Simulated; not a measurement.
# MgPbSnAu, r2SCAN: a self-consistent calculation at fixed positions

Program: an electronic-structure code (development build), plane waves with its own PAW datasets. The cell is a known structure type with other elements put in, then strained and with its atoms displaced. It was generated, and needn't be a real material.

## Input

Lengths are in Å, energies in eV and positions fractional. Keys for the starting density, mixing and convergence are left out.

```yaml
crystal:
  lattice:
    - [0.070791, 3.589208, 3.601686]
    - [3.597502, 0.036353, 3.636124]
    - [3.562883, 3.589027, 0.070972]
  atoms:
    - { symbol: Mg, position: [0.411446, 0.552, 0.522786] }
    - { symbol: Pb, position: [0.697963, 0.787268, 0.780793] }
    - { symbol: Sn, position: [0.024515, 0.955961, 0.012263] }
    - { symbol: Au, position: [0.224582, 0.326016, 0.213141] }
kpoints:
  mp_grid: { grid: [5, 4, 5], shift: [0.0, 0.5, 0.5] }
magnetization:
  spin_polarized: false
scf:
  occupations: { method: fermi_dirac }
  lower_state_search: "off"
hamiltonian:
  pseudopotentials: { kind: paw }
  xc: r2scan
basis:
  ecutwfc: 500
```

## Result

- Free energy: -33048.7280 eV per cell, -8262.1820 eV per atom (its zero depends on the PAW datasets)
- Energy extrapolated to zero smearing: -33048.6922 eV per cell
- Valence electrons: 57
- k-points at the start of the run: 50
- Spin: not polarised

Electrons near each atom are the smooth valence density's integral over a sphere (radii in Å: Mg 1.40, Pb 1.40, Sn 1.40, Au 1.40). The spheres may overlap, only waves up to 11 Å⁻¹ are summed, and the values aren't ionic charges.

| Atom | Electrons |
|---|---|
| Mg 1 | 8.84 |
| Pb 2 | 12.16 |
| Sn 3 | 12.32 |
| Au 4 | 17.87 |

Long-wave Fourier components of the smooth valence density, as its integral over the cell times exp(-iG·r), in electrons:

| h k l | d, Å | Re | Im |
|---|---|---|---|
| 1 1 1 | 4.186 | 2.56 | 4.60 |
| 0 1 0 | 4.130 | -2.20 | 1.87 |
| 0 0 1 | 4.077 | 7.44 | -4.26 |
| 1 0 0 | 4.077 | 2.49 | -10.9 |
| 1 1 0 | 3.582 | -4.92 | 6.30 |
| 1 0 1 | 3.571 | -5.14 | -5.37 |
| 0 1 1 | 3.543 | -5.13 | 5.29 |
| 1 2 1 | 2.557 | 27.3 | -6.77 |
| 2 1 1 | 2.542 | 27.9 | 5.27 |
| 1 1 2 | 2.528 | 28.9 | -0.92 |
| 0 1 -1 | 2.516 | 26.3 | -5.48 |
| 1 -1 0 | 2.503 | 23.2 | 11.2 |
| 1 0 -1 | 2.483 | 26.4 | 5.88 |
| 2 2 1 | 2.183 | -3.18 | -3.39 |

This state isn't known to be the ground state.
